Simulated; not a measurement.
# IrRb2Cl6, PBEsol: a self-consistent calculation at fixed positions

Program: an electronic-structure code (development build), plane waves with its own PAW datasets. The cell is a known structure type with other elements put in, then strained and with its atoms displaced. It was generated, and needn't be a real material.

## Input

Lengths are in Å, energies in eV and positions fractional. Keys for the starting density, mixing and convergence are left out.

```yaml
crystal:
  lattice:
    - [7.010296, -0.019557, 0.07716]
    - [-3.522085, 6.088229, -0.064383]
    - [0.06191, -0.023906, 5.56164]
  atoms:
    - { symbol: Ir, position: [0.000149, 0.99917, 0.500182] }
    - { symbol: Rb, position: [0.672923, 0.334567, 0.195786] }
    - { symbol: Rb, position: [0.322167, 0.655153, 0.802032] }
    - { symbol: Cl, position: [0.146054, 0.297707, 0.280887] }
    - { symbol: Cl, position: [0.697173, 0.857784, 0.285858] }
    - { symbol: Cl, position: [0.145948, 0.847466, 0.279644] }
    - { symbol: Cl, position: [0.304377, 0.144756, 0.71782] }
    - { symbol: Cl, position: [0.845374, 0.7026, 0.704527] }
    - { symbol: Cl, position: [0.853177, 0.160381, 0.717259] }
kpoints:
  mp_grid: { grid: [3, 3, 3], shift: [0.5, 0.5, 0.0] }
magnetization:
  spin_polarized: false
scf:
  occupations: { method: gaussian, width: 0.1126 }
  lower_state_search: "off"
hamiltonian:
  pseudopotentials: { kind: paw }
  xc: pbesol
total_charge: -2
basis:
  ecutwfc: 420
```

## Result

- Free energy: -24594.4621 eV per cell, -2732.7180 eV per atom (its zero depends on the PAW datasets)
- Energy extrapolated to zero smearing: -24594.4504 eV per cell
- Valence electrons: 79
- k-points at the start of the run: 14
- Spin: not polarised

Electrons near each atom are the smooth valence density's integral over a sphere (radii in Å: Ir 1.40, Rb 1.40, Cl 1.28). The spheres may overlap, only waves up to 11 Å⁻¹ are summed, and the values aren't ionic charges.

| Atom | Electrons |
|---|---|
| Ir 1 | 17.14 |
| Rb 2 | 7.48 |
| Rb 3 | 7.48 |
| Cl 4 | 6.46 |
| Cl 5 | 6.44 |
| Cl 6 | 6.49 |
| Cl 7 | 6.43 |
| Cl 8 | 6.51 |
| Cl 9 | 6.45 |

Long-wave Fourier components of the smooth valence density, as its integral over the cell times exp(-iG·r), in electrons:

| h k l | d, Å | Re | Im |
|---|---|---|---|
| 1 -1 0 | 6.086 | 17.1 | 0.15 |
| 0 1 0 | 6.078 | 17.7 | -0.40 |
| 1 0 0 | 6.058 | 18.6 | 0.12 |
| 0 0 1 | 5.561 | -17.3 | -0.07 |
| 1 -1 1 | 4.154 | -18.9 | 0.30 |
| 1 0 1 | 4.127 | -12.8 | -0.72 |
| 0 1 -1 | 4.120 | -13.6 | -0.08 |
| 0 1 1 | 4.085 | -18.5 | -1.08 |
| 1 0 -1 | 4.066 | -19.0 | -0.32 |
| 1 -1 -1 | 4.058 | -13.7 | 0.08 |
| 1 -2 0 | 3.516 | 13.4 | -1.20 |
| 2 -1 0 | 3.505 | 13.2 | 0.14 |
| 1 1 0 | 3.500 | 13.4 | 0.22 |
| 2 -2 0 | 3.043 | -4.64 | -0.43 |

This state isn't known to be the ground state.
